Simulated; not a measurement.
# Ru4Al2Nb2, PBE: a self-consistent calculation at fixed positions

Program: an electronic-structure code (development build), plane waves with its own PAW datasets. The cell is disordered. It was generated, and needn't be a real material.

## Input

Lengths are in Å, energies in eV and positions fractional. Keys for the starting density, mixing and convergence are left out.

```yaml
crystal:
  lattice:
    - [4.649625, -1.540849, 0.535225]
    - [-0.167228, 6.207164, -0.453586]
    - [0.023824, 0.713688, 4.414932]
  atoms:
    - { symbol: Ru, position: [0.597256, 0.755438, 0.523329] }
    - { symbol: Ru, position: [0.760732, 0.447976, 0.350774] }
    - { symbol: Ru, position: [0.849405, 0.940952, 0.00472] }
    - { symbol: Ru, position: [0.319316, 0.652918, 0.041375] }
    - { symbol: Al, position: [0.855883, 0.580362, 0.835038] }
    - { symbol: Al, position: [0.90687, 0.149571, 0.520814] }
    - { symbol: Nb, position: [0.383047, 0.244097, 0.83261] }
    - { symbol: Nb, position: [0.17038, 0.891028, 0.440339] }
kpoints:
  mp_grid: { grid: [4, 3, 4], shift: [0.0, 0.0, 0.5] }
magnetization:
  spin_polarized: false
scf:
  occupations: { method: fermi_dirac }
  lower_state_search: "off"
hamiltonian:
  pseudopotentials: { kind: paw }
  xc: pbe
basis:
  ecutwfc: 420
```

## Result

- Free energy: -33690.2468 eV per cell, -4211.2808 eV per atom (its zero depends on the PAW datasets)
- Energy extrapolated to zero smearing: -33690.1127 eV per cell
- Valence electrons: 96
- k-points at the start of the run: 24
- Spin: not polarised

Electrons near each atom are the smooth valence density's integral over a sphere (radii in Å: Ru 1.40, Al 1.40, Nb 1.40). The spheres may overlap, only waves up to 11 Å⁻¹ are summed, and the values aren't ionic charges.

| Atom | Electrons |
|---|---|
| Ru 1 | 15.72 |
| Ru 2 | 15.50 |
| Ru 3 | 15.48 |
| Ru 4 | 15.27 |
| Al 5 | 3.20 |
| Al 6 | 2.89 |
| Nb 7 | 11.30 |
| Nb 8 | 11.69 |

Long-wave Fourier components of the smooth valence density, as the integral over the cell of the density times exp(-iG·r), in electrons:

| h k l | d, Å | Re | Im |
|---|---|---|---|
| 0 1 0 | 5.804 | 0.45 | 21.2 |
| 1 0 0 | 4.602 | -7.64 | 6.08 |
| 1 -1 0 | 4.450 | 10.4 | 0.10 |
| 0 0 1 | 4.434 | -0.04 | -5.68 |
| 0 1 1 | 3.738 | 10.1 | 3.51 |
| 1 0 1 | 3.363 | 10.2 | -16.0 |
| 0 1 -1 | 3.341 | -2.61 | -10.6 |
| 1 -1 1 | 3.151 | 0.14 | 23.4 |
| 1 -1 -1 | 3.130 | 7.48 | 4.56 |
| 1 1 0 | 3.112 | 10.6 | -4.30 |
| 1 0 -1 | 3.046 | -2.90 | -2.72 |
| 1 -2 0 | 2.973 | 33.1 | 4.03 |
| 0 2 0 | 2.902 | -3.23 | 9.02 |
| 1 1 1 | 2.717 | -2.80 | 15.4 |

This state isn't known to be the ground state.
